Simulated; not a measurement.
# YP, r2SCAN: a self-consistent calculation at fixed positions

Program: an electronic-structure code (development build), plane waves with its own PAW datasets. The cell is strained, with displaced atoms. It was generated, and needn't be a real material.

## Input

Lengths are in Å, energies in eV and positions fractional. Keys for the starting density, mixing and convergence are left out.

```yaml
crystal:
  lattice:
    - [0.044215, 2.825043, 2.78432]
    - [2.843583, 0.02036, 2.808175]
    - [2.832313, 2.837627, 0.03163]
  atoms:
    - { symbol: "Y", position: [0.466408, 0.578608, 0.481611] }
    - { symbol: P, position: [0.94764, 0.985066, 0.077546] }
kpoints:
  mp_grid: { grid: [6, 6, 6], shift: [0.5, 0.5, 0.0] }
magnetization:
  spin_polarized: false
scf:
  occupations: { method: cold, width: 0.0721 }
  lower_state_search: "off"
hamiltonian:
  pseudopotentials: { kind: paw }
  xc: r2scan
basis:
  ecutwfc: 500
```

## Result

- Free energy: -4622.1656 eV per cell, -2311.0828 eV per atom (its zero depends on the PAW datasets)
- Energy extrapolated to zero smearing: -4622.1656 eV per cell
- Valence electrons: 16
- k-points at the start of the run: 108
- Spin: not polarised

Electrons near each atom are the smooth valence density's integral over a sphere (radii in Å: Y 1.40, P 1.39). The spheres may overlap, only waves up to 11 Å⁻¹ are summed, and the values aren't ionic charges.

| Atom | Electrons |
|---|---|
| Y 1 | 8.97 |
| P 2 | 4.78 |

Long-wave Fourier components of the smooth valence density, as its integral over the cell times exp(-iG·r), in electrons:

| h k l | d, Å | Re | Im |
|---|---|---|---|
| 1 1 1 | 3.277 | -3.43 | 0.82 |
| 0 1 0 | 3.245 | -2.82 | 2.96 |
| 0 0 1 | 3.227 | -3.72 | -1.72 |
| 1 0 0 | 3.208 | -3.47 | -0.48 |
| 1 0 1 | 2.821 | 6.22 | 1.27 |
| 0 1 1 | 2.815 | 6.04 | -2.43 |
| 1 1 0 | 2.780 | 5.96 | -0.63 |
| 1 1 2 | 2.004 | 3.10 | -0.31 |
| 1 2 1 | 1.998 | 2.50 | -1.70 |
| 2 1 1 | 1.983 | 2.98 | 0.20 |
| 1 -1 0 | 1.981 | 2.38 | 1.86 |
| 0 1 -1 | 1.978 | 2.48 | -1.43 |
| 1 0 -1 | 1.959 | 2.84 | 0.44 |
| 1 2 2 | 1.711 | -1.78 | 1.07 |

This state isn't known to be the ground state.
